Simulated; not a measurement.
# Ni4Ga2, a composed functional: a self-consistent calculation at fixed positions

Program: an electronic-structure code (development build), plane waves with its own PAW datasets. The cell is a known structure type with other elements put in, then strained and with its atoms displaced. It was generated, and needn't be a real material.

## Input

Lengths are in Å, energies in eV and positions fractional. Keys for the starting density, mixing and convergence are left out.

```yaml
crystal:
  lattice:
    - [-0.076931, 3.377535, 3.359829]
    - [3.353185, -0.009387, 3.292285]
    - [3.332997, 3.289803, 0.010801]
  atoms:
    - { symbol: Ni, position: [0.668225, 0.59642, 0.598035] }
    - { symbol: Ni, position: [0.128504, 0.603594, 0.706856] }
    - { symbol: Ni, position: [0.599131, 0.657011, 0.10205] }
    - { symbol: Ni, position: [0.527858, 0.215632, 0.621716] }
    - { symbol: Ga, position: [0.016297, 0.91484, 0.978816] }
    - { symbol: Ga, position: [0.21903, 0.339409, 0.19312] }
kpoints:
  mp_grid: { grid: [5, 5, 5], shift: [0.0, 0.0, 0.5] }
magnetization:
  spin_polarized: false
scf:
  occupations: { method: cold, width: 0.065 }
  lower_state_search: "off"
hamiltonian:
  pseudopotentials: { kind: paw }
  xc: { exchange: r2scan, correlation: pbe }
basis:
  ecutwfc: 500
```

## Result

- Free energy: -30955.0182 eV per cell, -5159.1697 eV per atom (its zero depends on the PAW datasets)
- Energy extrapolated to zero smearing: -30955.0184 eV per cell
- Valence electrons: 98
- k-points at the start of the run: 63
- Spin: not polarised

Electrons near each atom are the smooth valence density's integral over a sphere (radii in Å: Ni 1.38, Ga 1.40). The spheres may overlap, only waves up to 11 Å⁻¹ are summed, and the values aren't ionic charges.

| Atom | Electrons |
|---|---|
| Ni 1 | 18.09 |
| Ni 2 | 18.79 |
| Ni 3 | 18.06 |
| Ni 4 | 18.43 |
| Ga 5 | 12.43 |
| Ga 6 | 12.52 |

Long-wave Fourier components of the smooth valence density, as its integral over the cell times exp(-iG·r), in electrons:

| h k l | d, Å | Re | Im |
|---|---|---|---|
| 1 0 0 | 3.954 | -12.0 | 2.60 |
| 0 1 0 | 3.848 | -26.2 | 12.2 |
| 1 1 1 | 3.836 | -15.0 | -1.49 |
| 0 0 1 | 3.818 | -1.42 | 16.4 |
| 0 1 1 | 3.380 | 6.01 | 7.71 |
| 1 0 1 | 3.337 | 11.5 | -4.61 |
| 1 1 0 | 3.320 | -4.30 | 7.45 |
| 1 -1 0 | 2.409 | 17.7 | -9.53 |
| 1 0 -1 | 2.388 | 13.7 | -7.51 |
| 2 1 1 | 2.381 | 13.0 | 22.8 |
| 1 2 1 | 2.349 | 11.4 | 1.18 |
| 1 1 2 | 2.341 | 9.20 | -6.63 |
| 0 1 -1 | 2.326 | 12.0 | 14.7 |
| 1 -1 -1 | 2.063 | -2.07 | 28.7 |

This state isn't known to be the ground state.
